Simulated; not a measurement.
# YPd2Si2, PBE: a self-consistent calculation at fixed positions

Program: an electronic-structure code (development build), plane waves with its own PAW datasets. The cell is strained, with displaced atoms. It was generated, and needn't be a real material.

## Input

Lengths are in Å, energies in eV and positions fractional. Keys for the starting density, mixing and convergence are left out.

```yaml
crystal:
  lattice:
    - [0.001191, 3.968292, -0.011673]
    - [4.080793, 0.001191, 0.004682]
    - [2.035406, 1.998667, -5.023506]
  atoms:
    - { symbol: "Y", position: [0.025924, 0.949136, 0.015727] }
    - { symbol: Pd, position: [0.688206, 0.232251, 0.553968] }
    - { symbol: Pd, position: [0.279644, 0.736565, 0.522804] }
    - { symbol: Si, position: [0.364073, 0.345501, 0.263093] }
    - { symbol: Si, position: [0.69389, 0.639033, 0.718766] }
kpoints:
  mp_grid: { grid: [5, 5, 4], shift: [0.5, 0.0, 0.5] }
magnetization:
  spin_polarized: false
scf:
  occupations: { method: fermi_dirac, width: 0.0101 }
  lower_state_search: "off"
hamiltonian:
  pseudopotentials: { kind: paw }
  xc: pbe
basis:
  ecutwfc: 420
```

## Result

- Free energy: -19068.9898 eV per cell, -3813.7980 eV per atom (its zero depends on the PAW datasets)
- Energy extrapolated to zero smearing: -19068.9895 eV per cell
- Valence electrons: 55
- k-points at the start of the run: 50
- Spin: not polarised

Electrons near each atom are the smooth valence density's integral over a sphere (radii in Å: Y 1.40, Pd 1.40, Si 1.40). The spheres may overlap, only waves up to 11 Å⁻¹ are summed, and the values aren't ionic charges.

| Atom | Electrons |
|---|---|
| Y 1 | 8.89 |
| Pd 2 | 17.91 |
| Pd 3 | 17.94 |
| Si 4 | 3.66 |
| Si 5 | 4.41 |

Long-wave Fourier components of the smooth valence density, as its integral over the cell times exp(-iG·r), in electrons:

| h k l | d, Å | Re | Im |
|---|---|---|---|
| 0 0 1 | 5.020 | -22.1 | 6.43 |
| 0 1 0 | 3.783 | 4.45 | 2.02 |
| 0 1 1 | 3.777 | 6.16 | 0.88 |
| 1 0 1 | 3.698 | 8.54 | -2.06 |
| 1 0 0 | 3.683 | -2.91 | -1.51 |
| 1 1 1 | 2.846 | -15.2 | 1.07 |
| 1 -1 0 | 2.844 | -15.4 | -2.79 |
| 0 1 -1 | 2.591 | 2.94 | 0.99 |
| 0 1 2 | 2.585 | 1.87 | 2.10 |
| 1 0 2 | 2.566 | 3.19 | -0.88 |
| 1 0 -1 | 2.551 | 12.4 | 1.98 |
| 0 0 2 | 2.510 | 20.0 | -9.98 |
| 1 -1 1 | 2.481 | 22.0 | -6.69 |
| 1 1 2 | 2.478 | 22.7 | -5.57 |

This state isn't known to be the ground state.
